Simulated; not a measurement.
# IrAu4, PBEsol: a self-consistent calculation at fixed positions

Program: an electronic-structure code (development build), plane waves with its own PAW datasets. The cell is a known structure type with other elements put in, at an estimated volume. It was generated, and needn't be a real material.

## Input

Lengths are in Å, energies in eV and positions fractional. Keys for the starting density, mixing and convergence are left out.

```yaml
crystal:
  lattice:
    - [0.0, 0.0, 4.03310631]
    - [3.23781846, -3.23781846, 2.01655315]
    - [3.23781846, 3.23781846, -2.01655315]
  atoms:
    - { symbol: Ir, position: [0.0, 0.0, 0.0] }
    - { symbol: Au, position: [0.4, 0.8, 0.6] }
    - { symbol: Au, position: [0.2, 0.4, 0.8] }
    - { symbol: Au, position: [0.6, 0.2, 0.4] }
    - { symbol: Au, position: [0.8, 0.6, 0.2] }
kpoints:
  mp_grid: { grid: [5, 4, 4], shift: [0.5, 0.0, 0.0] }
magnetization:
  spin_polarized: false
scf:
  occupations: { method: fermi_dirac, width: 0.0542 }
  lower_state_search: "off"
hamiltonian:
  pseudopotentials: { kind: paw }
  xc: pbesol
basis:
  ecutwfc: 420
```

## Result

- Free energy: -63825.9318 eV per cell, -12765.1864 eV per atom (its zero depends on the PAW datasets)
- Energy extrapolated to zero smearing: -63825.9081 eV per cell
- Valence electrons: 93
- k-points at the start of the run: 42
- Spin: not polarised

Electrons near each atom are the smooth valence density's integral over a sphere (radii in Å: Ir 1.40, Au 1.40). The spheres may overlap, only waves up to 11 Å⁻¹ are summed, and the values aren't ionic charges.

| Atom | Electrons |
|---|---|
| Ir 1 | 15.75 |
| Au 2 | 17.88 |
| Au 3 | 17.88 |
| Au 4 | 17.88 |
| Au 5 | 17.88 |

Long-wave Fourier components of the smooth valence density, as its integral over the cell times exp(-iG·r), in electrons:

| h k l | d, Å | Re | Im |
|---|---|---|---|
| 0 0 1 | 4.579 | -1.88 | 0.00 |
| 0 1 0 | 4.579 | -1.88 | 0.00 |
| 1 0 0 | 3.423 | -1.81 | 0.00 |
| 1 0 -1 | 3.423 | -1.81 | 0.00 |
| 1 1 0 | 3.423 | -1.81 | 0.00 |
| 1 1 -1 | 3.423 | -1.81 | 0.00 |
| 0 1 1 | 3.238 | -1.80 | 0.00 |
| 0 1 -1 | 3.238 | -1.80 | 0.00 |
| 1 0 1 | 2.352 | 43.3 | 0.00 |
| 1 0 -2 | 2.352 | -1.57 | 0.00 |
| 1 1 1 | 2.352 | -1.56 | 0.00 |
| 1 1 -2 | 2.352 | 43.2 | 0.00 |
| 1 2 0 | 2.352 | 43.2 | 0.00 |
| 1 2 -1 | 2.352 | -1.57 | 0.00 |

This state isn't known to be the ground state.
